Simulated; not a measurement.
# Cu2F8Na4, PBE: a self-consistent calculation at fixed positions

Program: an electronic-structure code (development build), plane waves with its own PAW datasets. The cell is a slab in vacuum. It was generated, and needn't be a real material.

## Input

Lengths are in Å, energies in eV and positions fractional. Keys for the starting density, mixing and convergence are left out.

```yaml
crystal:
  lattice:
    - [9.293292, 0.0, 0.0]
    - [0.210922, 5.778586, 0.0]
    - [0.0, 0.0, 18.5578044]
  atoms:
    - { symbol: Cu, position: [0.990361, 0.057542, 0.54798121] }
    - { symbol: Cu, position: [0.510311, 0.508949, 0.54222267] }
    - { symbol: F, position: [0.466264, 0.230791, 0.46458407] }
    - { symbol: F, position: [0.960007, 0.226821, 0.44690841] }
    - { symbol: F, position: [0.543413, 0.739888, 0.44652075] }
    - { symbol: F, position: [0.049057, 0.796496, 0.47803465] }
    - { symbol: Na, position: [0.190031, 0.398984, 0.45999676] }
    - { symbol: Na, position: [0.686383, 0.124807, 0.46650313] }
    - { symbol: Na, position: [0.814716, 0.567418, 0.44393979] }
    - { symbol: Na, position: [0.312791, 0.914711, 0.46299769] }
    - { symbol: F, position: [0.186149, 0.155458, 0.55281116] }
    - { symbol: F, position: [0.684335, 0.403956, 0.55606022] }
    - { symbol: F, position: [0.840744, 0.894543, 0.5398534] }
    - { symbol: F, position: [0.327158, 0.659992, 0.54583464] }
kpoints:
  mp_grid: { grid: [2, 3, 1], shift: [0.0, 0.0, 0.0] }
magnetization:
  spin_polarized: false
scf:
  occupations: { method: fermi_dirac }
hamiltonian:
  pseudopotentials: { kind: paw }
  xc: pbe
basis:
  ecutwfc: 420
```

## Result

- Free energy: -25666.5293 eV per cell, -1833.3235 eV per atom (its zero depends on the PAW datasets)
- Energy extrapolated to zero smearing: -25666.3752 eV per cell
- Valence electrons: 130
- k-points at the start of the run: 4
- Spin: not polarised

Electrons near each atom are the smooth valence density's integral over a sphere (radii in Å: Cu 1.40, F 0.96, Na 1.40). The spheres may overlap, only waves up to 11 Å⁻¹ are summed, and the values aren't ionic charges.

| Atom | Electrons |
|---|---|
| Cu 1 | 19.01 |
| Cu 2 | 18.93 |
| F 3 | 6.67 |
| F 4 | 6.66 |
| F 5 | 6.63 |
| F 6 | 6.64 |
| Na 7 | 8.24 |
| Na 8 | 8.36 |
| Na 9 | 8.16 |
| Na 10 | 8.34 |
| F 11 | 6.67 |
| F 12 | 6.74 |
| F 13 | 6.74 |
| F 14 | 6.68 |

Long-wave Fourier components of the smooth valence density, as the integral over the cell of the density times exp(-iG·r), in electrons:

| h k l | d, Å | Re | Im |
|---|---|---|---|
| 0 0 1 | 18.558 | -124 | 2.88 |
| 1 0 0 | 9.287 | 0.13 | 1.77 |
| 0 0 2 | 9.279 | 107 | -5.24 |
| 1 0 1 | 8.305 | 0.74 | -0.68 |
| 1 0 -1 | 8.305 | -0.69 | -2.07 |
| 1 0 2 | 6.564 | -1.60 | -1.02 |
| 1 0 -2 | 6.564 | 0.70 | 1.57 |
| 0 0 3 | 6.186 | -80.8 | 6.66 |
| 0 1 0 | 5.779 | 1.01 | -7.83 |
| 0 1 1 | 5.517 | -0.07 | 7.84 |
| 0 1 -1 | 5.517 | -2.43 | 6.78 |
| 1 0 3 | 5.148 | 2.13 | 2.99 |
| 1 0 -3 | 5.148 | -0.04 | -0.45 |
| 1 1 0 | 4.989 | 35.1 | -11.4 |

This state isn't known to be the ground state.
